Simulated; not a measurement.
# O6CuV2, r2SCAN: a self-consistent calculation at fixed positions

Program: an electronic-structure code (development build), plane waves with its own PAW datasets. The cell is a known structure type with other elements put in, at an estimated volume. It was generated, and needn't be a real material.

## Input

Lengths are in Å, energies in eV and positions fractional. Keys for the starting density, mixing and convergence are left out.

```yaml
crystal:
  lattice:
    - [0.0, 3.48480027, 0.0]
    - [4.56700479, -1.74239964, 0.0]
    - [2.38650506, 0.0, -6.04301472]
  atoms:
    - { symbol: O, position: [0.995, 0.94, 0.716] }
    - { symbol: O, position: [0.055, 0.06, 0.284] }
    - { symbol: O, position: [0.703, 0.384, 0.432] }
    - { symbol: O, position: [0.319, 0.616, 0.568] }
    - { symbol: O, position: [0.703, 0.304, 0.891] }
    - { symbol: O, position: [0.399, 0.696, 0.109] }
    - { symbol: Cu, position: [0.0, 0.0, 0.0] }
    - { symbol: V, position: [0.826, 0.618, 0.653] }
    - { symbol: V, position: [0.208, 0.382, 0.347] }
kpoints:
  mp_grid: { grid: [6, 4, 3], shift: [0.5, 0.0, 0.5] }
magnetization:
  spin_polarized: false
scf:
  occupations: { method: fermi_dirac }
  lower_state_search: "off"
hamiltonian:
  pseudopotentials: { kind: paw }
  xc: r2scan
basis:
  ecutwfc: 500
```

## Result

- Free energy: -15879.7614 eV per cell, -1764.4179 eV per atom (its zero depends on the PAW datasets)
- Energy extrapolated to zero smearing: -15879.6968 eV per cell
- Valence electrons: 81
- k-points at the start of the run: 36
- Spin: not polarised

Electrons near each atom are the smooth valence density's integral over a sphere (radii in Å: O 0.95, Cu 1.40, V 1.40). The spheres may overlap, only waves up to 11 Å⁻¹ are summed, and the values aren't ionic charges.

| Atom | Electrons |
|---|---|
| O 1 | 5.76 |
| O 2 | 5.76 |
| O 3 | 5.84 |
| O 4 | 5.84 |
| O 5 | 5.71 |
| O 6 | 5.71 |
| Cu 7 | 18.66 |
| V 8 | 14.48 |
| V 9 | 14.48 |

Long-wave Fourier components of the smooth valence density, as its integral over the cell times exp(-iG·r), in electrons:

| h k l | d, Å | Re | Im |
|---|---|---|---|
| 0 0 1 | 6.043 | 0.73 | 0.00 |
| 0 1 1 | 4.296 | 15.5 | 0.00 |
| 0 1 0 | 4.248 | 0.09 | 0.00 |
| 1 0 0 | 3.224 | 21.5 | -0.16 |
| 1 -1 0 | 3.224 | 21.5 | -0.16 |
| 0 1 2 | 3.047 | 30.7 | 0.00 |
| 1 -1 -1 | 3.025 | -6.55 | 4.54 |
| 1 0 1 | 3.025 | -6.55 | 4.54 |
| 0 0 2 | 3.022 | 8.27 | 0.00 |
| 0 1 -1 | 2.996 | 32.6 | 0.00 |
| 1 0 -1 | 2.693 | 22.0 | -1.05 |
| 1 -1 1 | 2.693 | 22.0 | -1.05 |
| 1 -1 -2 | 2.376 | 3.50 | 2.49 |
| 1 0 2 | 2.376 | 3.50 | 2.49 |

This state isn't known to be the ground state.
